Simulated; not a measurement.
# SeRb2Cl6, r2SCAN: a self-consistent calculation at fixed positions

Program: an electronic-structure code (development build), plane waves with its own PAW datasets. The cell matches entry 1010186 of the Crystallography Open Database, at 1.008 times its volume per atom.

## Input

Lengths are in Å, energies in eV and positions fractional. Keys for the starting density, mixing and convergence are left out.

```yaml
crystal:
  lattice:
    - [0.0, 5.0024843, 5.0024843]
    - [5.0024843, 0.0, 5.0024843]
    - [5.0024843, 5.0024843, 0.0]
  atoms:
    - { symbol: Se, position: [0.0, 0.0, 0.0] }
    - { symbol: Rb, position: [0.25, 0.25, 0.25] }
    - { symbol: Rb, position: [0.75, 0.75, 0.75] }
    - { symbol: Cl, position: [0.76, 0.24, 0.24] }
    - { symbol: Cl, position: [0.24, 0.76, 0.24] }
    - { symbol: Cl, position: [0.24, 0.76, 0.76] }
    - { symbol: Cl, position: [0.76, 0.24, 0.76] }
    - { symbol: Cl, position: [0.24, 0.24, 0.76] }
    - { symbol: Cl, position: [0.76, 0.76, 0.24] }
kpoints:
  mp_grid: { grid: [3, 3, 3], shift: [0.0, 0.0, 0.0] }
magnetization:
  spin_polarized: false
scf:
  occupations: { method: fermi_dirac }
  lower_state_search: "off"
hamiltonian:
  pseudopotentials: { kind: paw }
  xc: r2scan
basis:
  ecutwfc: 500
```

## Result

- Free energy: -18547.1508 eV per cell, -2060.7945 eV per atom (its zero depends on the PAW datasets)
- Energy extrapolated to zero smearing: -18547.1508 eV per cell
- Valence electrons: 76
- k-points at the start of the run: 4
- Spin: not polarised

Electrons near each atom are the smooth valence density's integral over a sphere (radii in Å: Se 1.40, Rb 1.40, Cl 1.28). The spheres may overlap, only waves up to 11 Å⁻¹ are summed, and the values aren't ionic charges.

| Atom | Electrons |
|---|---|
| Se 1 | 14.85 |
| Rb 2 | 7.46 |
| Rb 3 | 7.46 |
| Cl 4 | 6.20 |
| Cl 5 | 6.20 |
| Cl 6 | 6.20 |
| Cl 7 | 6.20 |
| Cl 8 | 6.20 |
| Cl 9 | 6.20 |

Long-wave Fourier components of the smooth valence density, as its integral over the cell times exp(-iG·r), in electrons:

| h k l | d, Å | Re | Im |
|---|---|---|---|
| 0 0 1 | 5.776 | 16.1 | 0.00 |
| 0 1 0 | 5.776 | 16.1 | 0.00 |
| 1 0 0 | 5.776 | 16.1 | 0.00 |
| 1 1 1 | 5.776 | 16.1 | 0.00 |
| 0 1 1 | 5.003 | 11.4 | 0.00 |
| 1 0 1 | 5.003 | 11.4 | 0.00 |
| 1 1 0 | 5.003 | 11.4 | 0.00 |
| 0 1 -1 | 3.537 | 13.1 | 0.00 |
| 1 0 -1 | 3.537 | 13.1 | 0.00 |
| 1 1 2 | 3.537 | 13.1 | 0.00 |
| 1 2 1 | 3.537 | 13.1 | 0.00 |
| 1 -1 0 | 3.537 | 13.1 | 0.00 |
| 2 1 1 | 3.537 | 13.1 | 0.00 |
| 0 1 2 | 3.017 | 10.2 | 0.00 |

This state isn't known to be the ground state.
